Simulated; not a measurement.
# ScCu, PBE0: a self-consistent calculation at fixed positions

Program: an electronic-structure code (development build), plane waves with its own PAW datasets. The cell matches entry 1523972 of the Crystallography Open Database, at 0.995 times its volume per atom.

## Input

Lengths are in Å, energies in eV and positions fractional. Keys for the starting density, mixing and convergence are left out.

```yaml
crystal:
  lattice:
    - [3.250351, 0.0, 0.0]
    - [0.0, 3.250351, 0.0]
    - [0.0, 0.0, 3.250351]
  atoms:
    - { symbol: Sc, position: [0.5, 0.5, 0.5] }
    - { symbol: Cu, position: [0.0, 0.0, 0.0] }
kpoints:
  mp_grid: { grid: [4, 4, 4], shift: [0, 0, 0] }
magnetization:
  spin_polarized: false
scf:
  occupations: { method: fermi_dirac }
hamiltonian:
  pseudopotentials: { kind: paw }
  xc: pbe0
basis:
  ecutwfc: 420
```

## Result

The hybrid ran on the mesh above. Its free energy and density were then corrected to a 6×6×6 mesh, by adding the change that a PBE run showed between the two meshes.

- Free energy: -8760.8951 eV per cell, -4380.4476 eV per atom (its zero depends on the PAW datasets)
- Valence electrons: 30
- k-points at the start of the run: 10
- Spin: not polarised

Electrons near each atom are the smooth valence density's integral over a sphere (radii in Å: Sc 1.40, Cu 1.40). The spheres may overlap, only waves up to 11 Å⁻¹ are summed, and the values aren't ionic charges.

| Atom | Electrons |
|---|---|
| Sc 1 | 9.47 |
| Cu 2 | 18.59 |

Long-wave Fourier components of the smooth valence density, as its integral over the cell times exp(-iG·r), in electrons:

| h k l | d, Å | Re | Im |
|---|---|---|---|
| 0 0 1 | 3.250 | 8.52 | 0.00 |
| 0 1 0 | 3.250 | 8.52 | 0.00 |
| 1 0 0 | 3.250 | 8.52 | 0.00 |
| 0 1 1 | 2.298 | 17.4 | 0.00 |
| 0 1 -1 | 2.298 | 17.4 | 0.00 |
| 1 0 1 | 2.298 | 17.4 | 0.00 |
| 1 0 -1 | 2.298 | 17.4 | 0.00 |
| 1 1 0 | 2.298 | 17.4 | 0.00 |
| 1 -1 0 | 2.298 | 17.4 | 0.00 |
| 1 1 1 | 1.877 | 6.98 | 0.00 |
| 1 1 -1 | 1.877 | 6.98 | 0.00 |
| 1 -1 1 | 1.877 | 6.98 | 0.00 |
| 1 -1 -1 | 1.877 | 6.98 | 0.00 |
| 0 0 2 | 1.625 | 12.3 | 0.00 |

This state isn't known to be the ground state.
